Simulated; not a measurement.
# TeClCu3Se3, PBE: a self-consistent calculation at fixed positions

Program: an electronic-structure code (development build), plane waves with its own PAW datasets. The cell is a known structure type with other elements put in, then strained and with its atoms displaced. It was generated, and needn't be a real material.

## Input

Lengths are in Å, energies in eV and positions fractional. Keys for the starting density, mixing and convergence are left out.

```yaml
crystal:
  lattice:
    - [3.490126, 2.122328, 3.420444]
    - [-3.865675, 2.201523, 3.770528]
    - [-0.119189, -4.097543, 3.456801]
  atoms:
    - { symbol: Te, position: [0.248715, 0.247638, 0.245958] }
    - { symbol: Cl, position: [0.572832, 0.571671, 0.571809] }
    - { symbol: Cu, position: [0.775143, 0.195663, 0.764783] }
    - { symbol: Cu, position: [0.760953, 0.760701, 0.199021] }
    - { symbol: Cu, position: [0.197204, 0.771289, 0.76865] }
    - { symbol: Se, position: [0.967488, 0.461433, 0.972108] }
    - { symbol: Se, position: [0.974879, 0.972976, 0.464018] }
    - { symbol: Se, position: [0.463569, 0.976058, 0.974177] }
kpoints:
  mp_grid: { grid: [4, 3, 4], shift: [0.0, 0.0, 0.0] }
magnetization:
  spin_polarized: false
scf:
  occupations: { method: fermi_dirac }
  lower_state_search: "off"
hamiltonian:
  pseudopotentials: { kind: paw }
  xc: pbe
basis:
  ecutwfc: 420
```

## Result

- Free energy: -44342.2751 eV per cell, -5542.7844 eV per atom (its zero depends on the PAW datasets)
- Energy extrapolated to zero smearing: -44342.2736 eV per cell
- Valence electrons: 128
- k-points at the start of the run: 26
- Spin: not polarised

Electrons near each atom are the smooth valence density's integral over a sphere (radii in Å: Te 1.40, Cl 1.28, Cu 1.40, Se 1.40). The spheres may overlap, only waves up to 11 Å⁻¹ are summed, and the values aren't ionic charges.

| Atom | Electrons |
|---|---|
| Te 1 | 14.37 |
| Cl 2 | 6.30 |
| Cu 3 | 18.72 |
| Cu 4 | 18.80 |
| Cu 5 | 18.80 |
| Se 6 | 15.39 |
| Se 7 | 15.38 |
| Se 8 | 15.38 |

Long-wave Fourier components of the smooth valence density, as its integral over the cell times exp(-iG·r), in electrons:

| h k l | d, Å | Re | Im |
|---|---|---|---|
| 0 1 0 | 5.730 | 18.6 | 8.59 |
| 0 0 1 | 5.291 | 18.1 | 8.96 |
| 1 0 0 | 5.266 | 18.3 | 9.28 |
| 0 1 1 | 4.172 | -4.04 | 1.69 |
| 1 1 0 | 4.131 | -3.94 | -1.82 |
| 1 0 1 | 3.886 | -4.09 | 2.61 |
| 1 -1 0 | 3.665 | -9.05 | -0.29 |
| 0 1 -1 | 3.654 | -10.0 | -1.32 |
| 1 0 -1 | 3.595 | -9.96 | -1.72 |
| 1 1 1 | 3.535 | -37.1 | 41.6 |
| 1 -1 -1 | 3.057 | -33.0 | 53.4 |
| 1 1 -1 | 3.034 | -33.3 | -55.4 |
| 1 -1 1 | 2.971 | -33.3 | -53.5 |
| 0 2 0 | 2.865 | -16.5 | 5.40 |

This state isn't known to be the ground state.
